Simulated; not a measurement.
# IRbCl2, r2SCAN: a self-consistent calculation at fixed positions

Program: an electronic-structure code (development build), plane waves with its own PAW datasets. The cell is a known structure type with other elements put in, then strained and with its atoms displaced. It was generated, and needn't be a real material.

## Input

Lengths are in Å, energies in eV and positions fractional. Keys for the starting density, mixing and convergence are left out.

```yaml
crystal:
  lattice:
    - [5.5145, 0.03016, 0.015618]
    - [1.853811, 5.202476, 0.025714]
    - [1.846704, 1.321198, 5.006174]
  atoms:
    - { symbol: I, position: [0.489225, 0.51566, 0.490326] }
    - { symbol: Rb, position: [0.019599, 0.993904, 0.984541] }
    - { symbol: Cl, position: [0.28111, 0.324036, 0.274242] }
    - { symbol: Cl, position: [0.727528, 0.691032, 0.702877] }
kpoints:
  mp_grid: { grid: [4, 4, 4], shift: [0.0, 0.0, 0.5] }
magnetization:
  spin_polarized: false
scf:
  occupations: { method: fermi_dirac }
  lower_state_search: "off"
hamiltonian:
  pseudopotentials: { kind: paw }
  xc: r2scan
basis:
  ecutwfc: 500
```

## Result

- Free energy: -12978.0203 eV per cell, -3244.5051 eV per atom (its zero depends on the PAW datasets)
- Energy extrapolated to zero smearing: -12978.0203 eV per cell
- Valence electrons: 40
- k-points at the start of the run: 32
- Spin: not polarised

Electrons near each atom are the smooth valence density's integral over a sphere (radii in Å: I 1.40, Rb 1.40, Cl 1.28). The spheres may overlap, only waves up to 11 Å⁻¹ are summed, and the values aren't ionic charges.

| Atom | Electrons |
|---|---|
| I 1 | 14.97 |
| Rb 2 | 7.43 |
| Cl 3 | 6.18 |
| Cl 4 | 6.17 |

Long-wave Fourier components of the smooth valence density, as its integral over the cell times exp(-iG·r), in electrons:

| h k l | d, Å | Re | Im |
|---|---|---|---|
| 0 1 0 | 5.017 | -11.7 | 1.82 |
| 1 0 0 | 5.017 | -9.16 | -1.65 |
| 0 0 1 | 4.996 | -9.73 | -0.37 |
| 1 1 1 | 4.128 | 0.20 | -0.33 |
| 0 1 1 | 4.108 | 10.2 | 0.11 |
| 1 1 0 | 4.107 | 9.98 | -0.26 |
| 1 0 1 | 4.094 | 8.99 | 1.04 |
| 1 -1 0 | 3.168 | 21.8 | 1.15 |
| 1 0 -1 | 3.163 | 22.1 | -1.63 |
| 0 1 -1 | 3.157 | 21.8 | -2.76 |
| 1 2 1 | 2.700 | 14.9 | -0.57 |
| 2 1 1 | 2.696 | 16.2 | 0.42 |
| 1 1 2 | 2.690 | 15.9 | 1.44 |
| 1 -1 -1 | 2.679 | -8.02 | -1.71 |

This state isn't known to be the ground state.
